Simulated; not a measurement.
# Sb2FeHo6, PBE +U: a self-consistent calculation at fixed positions

Program: an electronic-structure code (development build), plane waves with its own PAW datasets. The cell is a known structure type with other elements put in, at an estimated volume. It was generated, and needn't be a real material.

## Input

Lengths are in Å, energies in eV and positions fractional. Keys for the starting density, mixing and convergence are left out.

```yaml
crystal:
  lattice:
    - [4.00262446, 6.9327435, 0.0]
    - [-4.00262446, 6.9327435, 0.0]
    - [0.0, 0.0, 4.08328674]
  atoms:
    - { symbol: Sb, position: [0.3333, 0.3334, 0.0] }
    - { symbol: Sb, position: [0.6667, 0.6666, 0.0] }
    - { symbol: Fe, position: [0.0, 0.0, 0.5], spin: 4.0 }
    - { symbol: Ho, position: [0.599, 0.401, 0.5], spin: 4.0 }
    - { symbol: Ho, position: [0.401, 0.0, 0.5], spin: 4.0 }
    - { symbol: Ho, position: [0.0, 0.599, 0.5], spin: 4.0 }
    - { symbol: Ho, position: [0.24, 0.76, 0.0], spin: 4.0 }
    - { symbol: Ho, position: [0.76, 0.0, 0.0], spin: 4.0 }
    - { symbol: Ho, position: [0.0, 0.24, 0.0], spin: 4.0 }
kpoints:
  mp_grid: { grid: [3, 3, 5], shift: [0.0, 0.0, 0.0] }
magnetization:
  spin_polarized: true
scf:
  occupations: { method: fermi_dirac }
  lower_state_search: full
hamiltonian:
  pseudopotentials: { kind: paw }
  xc: pbe
  hubbard:
    projectors: all-electron-ortho-atomic
    sites:
      - { species: Fe, l: d, u_eff: 4.74 }
      - { species: Ho, l: f, u_eff: 2.98 }
basis:
  ecutwfc: 420
```

## Result

- Free energy: -85364.1694 eV per cell, -9484.9077 eV per atom (its zero depends on the PAW datasets)
- Energy extrapolated to zero smearing: -85363.9275 eV per cell
- Valence electrons: 172
- k-points at the start of the run: 23 (the crystal's symmetry wasn't imposed)
- Spin: collinear
- Total spin moment of the cell: about 23.6 μB

Electrons near each atom are the smooth valence density's integral over a sphere (radii in Å: Sb 1.40, Fe 1.40, Ho 1.40). The spheres may overlap, only waves up to 11 Å⁻¹ are summed, and the values aren't ionic charges. The spin moments are the program's own, from other spheres that don't overlap.

| Atom | Electrons | Spin moment, μB |
|---|---|---|
| Sb 1 | 13.35 | -0.01 |
| Sb 2 | 13.35 | -0.01 |
| Fe 3 | 15.59 | -2.74 |
| Ho 4 | 18.88 | 3.86 |
| Ho 5 | 18.88 | 3.87 |
| Ho 6 | 18.88 | 3.87 |
| Ho 7 | 18.92 | 4.14 |
| Ho 8 | 18.92 | 4.14 |
| Ho 9 | 18.92 | 4.14 |

Long-wave Fourier components of the smooth valence density, as its integral over the cell times exp(-iG·r), in electrons:

| h k l | d, Å | Re | Im |
|---|---|---|---|
| 1 0 0 | 6.933 | 11.1 | 0.00 |
| 0 1 0 | 6.933 | 11.1 | 0.00 |
| 1 1 0 | 6.933 | 11.1 | 0.00 |
| 0 0 1 | 4.083 | 8.74 | -0.05 |
| 1 -1 0 | 4.003 | 0.55 | -3.91 |
| 2 1 0 | 4.003 | 0.55 | 3.91 |
| 1 2 0 | 4.003 | 0.55 | -3.92 |
| 0 1 1 | 3.518 | 3.50 | -0.02 |
| 0 1 -1 | 3.518 | 3.50 | 0.02 |
| 1 0 1 | 3.518 | 3.51 | -0.03 |
| 1 0 -1 | 3.518 | 3.51 | 0.03 |
| 1 1 1 | 3.518 | 3.51 | -0.02 |
| 1 1 -1 | 3.518 | 3.51 | 0.02 |
| 2 0 0 | 3.466 | 12.1 | 0.00 |

This state isn't known to be the ground state. An open f shell has many self-consistent states, and a run often ends in a higher one.
